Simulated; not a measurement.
# HgY2, r2SCAN: a self-consistent calculation at fixed positions

Program: an electronic-structure code (development build), plane waves with its own PAW datasets. The cell is a known structure type with other elements put in, then strained and with its atoms displaced. It was generated, and needn't be a real material.

## Input

Lengths are in Å, energies in eV and positions fractional. Keys for the starting density, mixing and convergence are left out.

```yaml
crystal:
  lattice:
    - [2.002067, 3.457878, 0.009202]
    - [-2.02689, 3.47221, 0.034225]
    - [-0.033061, -2.268611, 6.577722]
  atoms:
    - { symbol: Hg, position: [0.983578, 0.97728, 0.996055] }
    - { symbol: "Y", position: [0.25521, 0.275071, 0.7778] }
    - { symbol: "Y", position: [0.744338, 0.741161, 0.219977] }
kpoints:
  mp_grid: { grid: [5, 5, 3], shift: [0.0, 0.5, 0.0] }
magnetization:
  spin_polarized: false
scf:
  occupations: { method: fermi_dirac }
  lower_state_search: "off"
hamiltonian:
  pseudopotentials: { kind: paw }
  xc: r2scan
basis:
  ecutwfc: 500
```

## Result

- Free energy: -21546.2178 eV per cell, -7182.0726 eV per atom (its zero depends on the PAW datasets)
- Energy extrapolated to zero smearing: -21546.1410 eV per cell
- Valence electrons: 42
- k-points at the start of the run: 38
- Spin: not polarised

Electrons near each atom are the smooth valence density's integral over a sphere (radii in Å: Hg 1.40, Y 1.40). The spheres may overlap, only waves up to 11 Å⁻¹ are summed, and the values aren't ionic charges.

| Atom | Electrons |
|---|---|
| Hg 1 | 19.16 |
| Y 2 | 8.93 |
| Y 3 | 8.92 |

Long-wave Fourier components of the smooth valence density, as its integral over the cell times exp(-iG·r), in electrons:

| h k l | d, Å | Re | Im |
|---|---|---|---|
| 0 0 1 | 6.591 | 21.4 | 0.47 |
| 0 1 0 | 3.450 | 12.5 | 2.07 |
| 1 0 0 | 3.417 | 13.3 | 1.44 |
| 1 1 -1 | 3.406 | 12.9 | 3.10 |
| 0 0 2 | 3.296 | 2.76 | 0.52 |
| 1 1 0 | 3.283 | 1.70 | 3.85 |
| 1 0 -1 | 3.281 | 2.07 | 1.12 |
| 0 1 -1 | 3.276 | 1.94 | 2.24 |
| 0 1 1 | 2.876 | 21.3 | 1.61 |
| 1 0 1 | 2.836 | 21.2 | 1.60 |
| 1 1 -2 | 2.821 | 20.9 | 1.73 |
| 1 1 1 | 2.622 | 7.58 | 3.04 |
| 1 0 -2 | 2.615 | 7.90 | 0.62 |
| 0 1 -2 | 2.596 | 8.43 | 1.16 |

This state isn't known to be the ground state.
